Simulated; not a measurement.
# H4Cl4O6Mo2, PBE: a self-consistent calculation at fixed positions

Program: an electronic-structure code (development build), plane waves with its own PAW datasets. The cell is strained, with displaced atoms. It was generated, and needn't be a real material.

## Input

Lengths are in Å, energies in eV and positions fractional. Keys for the starting density, mixing and convergence are left out.

```yaml
crystal:
  lattice:
    - [9.22298, 0.047398, -0.017053]
    - [0.019976, 3.942283, -0.056533]
    - [-0.012772, -0.100466, 7.027683]
  atoms:
    - { symbol: H, position: [0.119156, 0.202627, 0.038975] }
    - { symbol: H, position: [0.383775, 0.80283, 0.548583] }
    - { symbol: H, position: [0.881042, 0.21474, 0.042424] }
    - { symbol: H, position: [0.622593, 0.780572, 0.534084] }
    - { symbol: Cl, position: [0.247851, 0.23053, 0.197489] }
    - { symbol: Cl, position: [0.257754, 0.756642, 0.702061] }
    - { symbol: Cl, position: [0.750649, 0.22398, 0.187402] }
    - { symbol: Cl, position: [0.749957, 0.773478, 0.685712] }
    - { symbol: O, position: [0.006476, 0.758433, 0.220559] }
    - { symbol: O, position: [0.493323, 0.247304, 0.715393] }
    - { symbol: O, position: [0.002424, 0.259877, 0.49341] }
    - { symbol: O, position: [0.499042, 0.753571, 0.98456] }
    - { symbol: O, position: [0.997944, 0.22859, 0.910536] }
    - { symbol: O, position: [0.49912, 0.749092, 0.424427] }
    - { symbol: Mo, position: [0.005944, 0.319511, 0.250841] }
    - { symbol: Mo, position: [0.501491, 0.693282, 0.754535] }
kpoints:
  mp_grid: { grid: [2, 5, 3], shift: [0.0, 0.5, 0.0] }
magnetization:
  spin_polarized: false
scf:
  occupations: { method: fermi_dirac }
  lower_state_search: "off"
hamiltonian:
  pseudopotentials: { kind: paw }
  xc: pbe
basis:
  ecutwfc: 420
```

## Result

- Free energy: -17694.7614 eV per cell, -1105.9226 eV per atom (its zero depends on the PAW datasets)
- Energy extrapolated to zero smearing: -17694.7454 eV per cell
- Valence electrons: 96
- k-points at the start of the run: 16
- Spin: not polarised

Electrons near each atom are the smooth valence density's integral over a sphere (radii in Å: H 0.66, Cl 1.28, O 0.95, Mo 1.40). The spheres may overlap, only waves up to 11 Å⁻¹ are summed, and the values aren't ionic charges.

| Atom | Electrons |
|---|---|
| H 1 | 0.64 |
| H 2 | 0.66 |
| H 3 | 0.66 |
| H 4 | 0.66 |
| Cl 5 | 6.28 |
| Cl 6 | 6.30 |
| Cl 7 | 6.24 |
| Cl 8 | 6.26 |
| O 9 | 5.72 |
| O 10 | 5.71 |
| O 11 | 5.61 |
| O 12 | 5.77 |
| O 13 | 5.45 |
| O 14 | 5.51 |
| Mo 15 | 13.78 |
| Mo 16 | 14.12 |

Long-wave Fourier components of the smooth valence density, as its integral over the cell times exp(-iG·r), in electrons:

| h k l | d, Å | Re | Im |
|---|---|---|---|
| 1 0 0 | 9.223 | -0.21 | -0.86 |
| 0 0 1 | 7.026 | -0.09 | 0.77 |
| 1 0 -1 | 5.598 | 3.45 | 29.3 |
| 1 0 1 | 5.579 | 2.59 | -29.4 |
| 2 0 0 | 4.611 | 32.1 | -0.44 |
| 0 1 0 | 3.941 | -3.64 | 0.39 |
| 2 0 -1 | 3.861 | 1.67 | -0.67 |
| 2 0 1 | 3.849 | -2.25 | 0.61 |
| 1 1 0 | 3.637 | -0.53 | -27.6 |
| 1 -1 0 | 3.611 | 0.14 | 28.8 |
| 0 0 2 | 3.513 | -22.1 | -5.59 |
| 0 1 -1 | 3.480 | 19.3 | -5.07 |
| 0 1 1 | 3.396 | -16.6 | -3.97 |
| 1 0 -2 | 3.287 | -1.39 | 1.52 |

This state isn't known to be the ground state.
